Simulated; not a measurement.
# C4O4, HSE06: a self-consistent calculation at fixed positions

Program: an electronic-structure code (development build), plane waves with its own PAW datasets. The cell is strained, with displaced atoms. It was generated, and needn't be a real material.

## Input

Lengths are in Å, energies in eV and positions fractional. Keys for the starting density, mixing and convergence are left out.

```yaml
crystal:
  lattice:
    - [5.59745459, 0.01315044, -0.02205264]
    - [0.01315044, 5.61879874, 0.03081253]
    - [-0.02205264, 0.03081253, 5.65645305]
  atoms:
    - { symbol: C, position: [0.96124331, 0.96042994, 0.95792275] }
    - { symbol: C, position: [0.54165382, 0.04324727, 0.4538508] }
    - { symbol: C, position: [0.45843787, 0.54245778, 0.04002007] }
    - { symbol: C, position: [0.04452992, 0.45656087, 0.53978224] }
    - { symbol: O, position: [0.0702351, 0.06773935, 0.06789466] }
    - { symbol: O, position: [0.43344581, 0.92965037, 0.56202448] }
    - { symbol: O, position: [0.56955964, 0.43430338, 0.93663023] }
    - { symbol: O, position: [0.93386557, 0.56935283, 0.43443833] }
kpoints:
  mp_grid: { grid: [2, 2, 2], shift: [0, 0, 0] }
magnetization:
  spin_polarized: false
scf:
  occupations: { method: fermi_dirac, width: 0.0164 }
hamiltonian:
  pseudopotentials: { kind: paw }
  xc: hse06
basis:
  ecutwfc: 420
```

## Result

The hybrid ran on the mesh above. Its free energy and density were then corrected to a 3×3×3 mesh, by adding the change that a PBE run showed between the two meshes.

- Free energy: -3264.2982 eV per cell, -408.0373 eV per atom (its zero depends on the PAW datasets)
- Valence electrons: 40
- k-points at the start of the run: 8
- Spin: not polarised

Electrons near each atom are the smooth valence density's integral over a sphere (radii in Å: C 1.06, O 0.95). The spheres may overlap, only waves up to 11 Å⁻¹ are summed, and the values aren't ionic charges.

| Atom | Electrons |
|---|---|
| C 1 | 5.14 |
| C 2 | 5.08 |
| C 3 | 5.21 |
| C 4 | 5.16 |
| O 5 | 6.16 |
| O 6 | 6.14 |
| O 7 | 6.18 |
| O 8 | 6.16 |

Long-wave Fourier components of the smooth valence density, as its integral over the cell times exp(-iG·r), in electrons:

| h k l | d, Å | Re | Im |
|---|---|---|---|
| 0 0 1 | 5.656 | -0.02 | -0.34 |
| 0 1 0 | 5.619 | -0.03 | 0.10 |
| 1 0 0 | 5.597 | -0.01 | -0.15 |
| 0 1 1 | 4.008 | -0.14 | -4.82 |
| 1 0 -1 | 3.994 | 0.04 | 4.25 |
| 1 1 0 | 3.975 | 0.04 | -4.70 |
| 0 1 -1 | 3.964 | 0.00 | -4.45 |
| 1 0 1 | 3.963 | -0.13 | -4.16 |
| 1 -1 0 | 3.956 | 0.05 | -4.46 |
| 1 -1 -1 | 3.262 | 22.4 | 0.58 |
| 1 1 1 | 3.255 | 22.3 | 0.78 |
| 1 1 -1 | 3.249 | 22.2 | -1.27 |
| 1 -1 1 | 3.222 | 22.0 | -1.00 |
| 0 0 2 | 2.828 | 18.3 | 0.15 |

This state isn't known to be the ground state.
